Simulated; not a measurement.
# ZnRbO6Sr2, a composed functional: a self-consistent calculation at fixed positions

Program: an electronic-structure code (development build), plane waves with its own PAW datasets. The cell is a known structure type with other elements put in, at an estimated volume. It was generated, and needn't be a real material.

## Input

Lengths are in Å, energies in eV and positions fractional. Keys for the starting density, mixing and convergence are left out.

```yaml
crystal:
  lattice:
    - [0.0, 4.186256, 4.186256]
    - [4.186256, 0.0, 4.186256]
    - [4.186256, 4.186256, 0.0]
  atoms:
    - { symbol: Zn, position: [0.5, 0.5, 0.5] }
    - { symbol: Rb, position: [0.0, 0.0, 0.0] }
    - { symbol: O, position: [0.725, 0.275, 0.275] }
    - { symbol: O, position: [0.275, 0.725, 0.275] }
    - { symbol: O, position: [0.275, 0.725, 0.725] }
    - { symbol: O, position: [0.725, 0.275, 0.725] }
    - { symbol: O, position: [0.275, 0.275, 0.725] }
    - { symbol: O, position: [0.725, 0.725, 0.275] }
    - { symbol: Sr, position: [0.25, 0.25, 0.25] }
    - { symbol: Sr, position: [0.75, 0.75, 0.75] }
kpoints:
  mp_grid: { grid: [2, 2, 2], shift: [0, 0, 0] }
magnetization:
  spin_polarized: false
scf:
  occupations: { method: fermi_dirac, width: 0.0146 }
hamiltonian:
  pseudopotentials: { kind: paw }
  xc:
    exchange: pbe
    correlation: pbe
    exx: [{ coeff: 0.375, omega: 0.47 }, { coeff: 0.108 }]
basis:
  ecutwfc: 420
```

## Result

The hybrid ran on the mesh above. Its free energy and density were then corrected to a 4×4×4 mesh, by adding the change that a PBE run showed between the two meshes.

- Free energy: -17078.2754 eV per cell, -1707.8275 eV per atom (its zero depends on the PAW datasets)
- Valence electrons: 77
- k-points at the start of the run: 3
- Spin: not polarised

Electrons near each atom are the smooth valence density's integral over a sphere (radii in Å: Zn 1.40, Rb 1.40, O 0.95, Sr 1.40). The spheres may overlap, only waves up to 11 Å⁻¹ are summed, and the values aren't ionic charges.

| Atom | Electrons |
|---|---|
| Zn 1 | 12.91 |
| Rb 2 | 7.77 |
| O 3 | 5.55 |
| O 4 | 5.55 |
| O 5 | 5.55 |
| O 6 | 5.55 |
| O 7 | 5.55 |
| O 8 | 5.55 |
| Sr 9 | 7.85 |
| Sr 10 | 7.85 |

Long-wave Fourier components of the smooth valence density, as its integral over the cell times exp(-iG·r), in electrons:

| h k l | d, Å | Re | Im |
|---|---|---|---|
| 0 0 1 | 4.834 | -8.79 | 0.00 |
| 0 1 0 | 4.834 | -8.79 | 0.00 |
| 1 0 0 | 4.834 | -8.79 | 0.00 |
| 1 1 1 | 4.834 | -8.79 | 0.00 |
| 0 1 1 | 4.186 | 13.8 | 0.00 |
| 1 0 1 | 4.186 | 13.8 | 0.00 |
| 1 1 0 | 4.186 | 13.8 | 0.00 |
| 0 1 -1 | 2.960 | 13.1 | 0.00 |
| 1 0 -1 | 2.960 | 13.1 | 0.00 |
| 1 1 2 | 2.960 | 13.1 | 0.00 |
| 1 2 1 | 2.960 | 13.1 | 0.00 |
| 1 -1 0 | 2.960 | 13.1 | 0.00 |
| 2 1 1 | 2.960 | 13.1 | 0.00 |
| 0 1 2 | 2.524 | -3.11 | 0.00 |

This state isn't known to be the ground state.
